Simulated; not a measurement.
# S2H4O4, PBE: a self-consistent calculation at fixed positions

Program: an electronic-structure code (development build), plane waves with its own PAW datasets. The cell is a known structure type with other elements put in, then strained and with its atoms displaced. It was generated, and needn't be a real material.

## Input

Lengths are in Å, energies in eV and positions fractional. Keys for the starting density, mixing and convergence are left out.

```yaml
crystal:
  lattice:
    - [-0.082635, -0.024463, 3.235784]
    - [5.419541, -0.003508, 0.006271]
    - [2.665287, 4.824464, 1.584196]
  atoms:
    - { symbol: S, position: [0.861438, 0.851158, 0.299883] }
    - { symbol: S, position: [0.154191, 0.13604, 0.710816] }
    - { symbol: H, position: [0.156025, 0.67627, 0.673495] }
    - { symbol: H, position: [0.871134, 0.374408, 0.311972] }
    - { symbol: H, position: [0.825245, 0.480695, 0.012176] }
    - { symbol: O, position: [0.490309, 0.119916, 0.982463] }
    - { symbol: O, position: [0.205258, 0.609212, 0.560064] }
    - { symbol: O, position: [0.760958, 0.164479, 0.450065] }
    - { symbol: H, position: [0.249461, 0.666879, 0.998617] }
    - { symbol: O, position: [0.947908, 0.692917, 0.98877] }
kpoints:
  mp_grid: { grid: [6, 4, 4], shift: [0.0, 0.5, 0.5] }
magnetization:
  spin_polarized: false
scf:
  occupations: { method: fermi_dirac }
  lower_state_search: "off"
hamiltonian:
  pseudopotentials: { kind: paw }
  xc: pbe
basis:
  ecutwfc: 420
```

## Result

- Free energy: -4124.8200 eV per cell, -412.4820 eV per atom (its zero depends on the PAW datasets)
- Energy extrapolated to zero smearing: -4124.7646 eV per cell
- Valence electrons: 40
- k-points at the start of the run: 48
- Spin: not polarised

Electrons near each atom are the smooth valence density's integral over a sphere (radii in Å: S 1.32, H 0.66, O 0.95). The spheres may overlap, only waves up to 11 Å⁻¹ are summed, and the values aren't ionic charges.

| Atom | Electrons |
|---|---|
| S 1 | 5.04 |
| S 2 | 5.11 |
| H 3 | 1.38 |
| H 4 | 0.94 |
| H 5 | 0.72 |
| O 6 | 5.42 |
| O 7 | 5.83 |
| O 8 | 5.69 |
| H 9 | 0.97 |
| O 10 | 5.88 |

Long-wave Fourier components of the smooth valence density, as its integral over the cell times exp(-iG·r), in electrons:

| h k l | d, Å | Re | Im |
|---|---|---|---|
| 0 0 1 | 4.838 | -0.96 | 1.26 |
| 0 1 0 | 4.731 | 3.91 | 0.96 |
| 0 1 1 | 4.724 | 3.68 | 1.08 |
| 1 0 0 | 3.083 | 5.51 | 1.10 |
| 1 0 1 | 3.055 | 5.16 | 0.80 |
| 1 -1 0 | 2.808 | -7.26 | -3.21 |
| 0 1 -1 | 2.773 | 0.92 | 3.51 |
| 0 1 2 | 2.769 | 1.14 | 4.50 |
| 1 1 1 | 2.749 | -8.77 | -0.63 |
| 0 2 1 | 2.709 | 4.28 | 0.86 |
| 1 -1 -1 | 2.442 | 1.51 | -10.1 |
| 0 0 2 | 2.419 | 10.7 | 1.00 |
| 1 -1 1 | 2.416 | 2.51 | -10.9 |
| 1 1 0 | 2.404 | -0.79 | 10.1 |

This state isn't known to be the ground state.
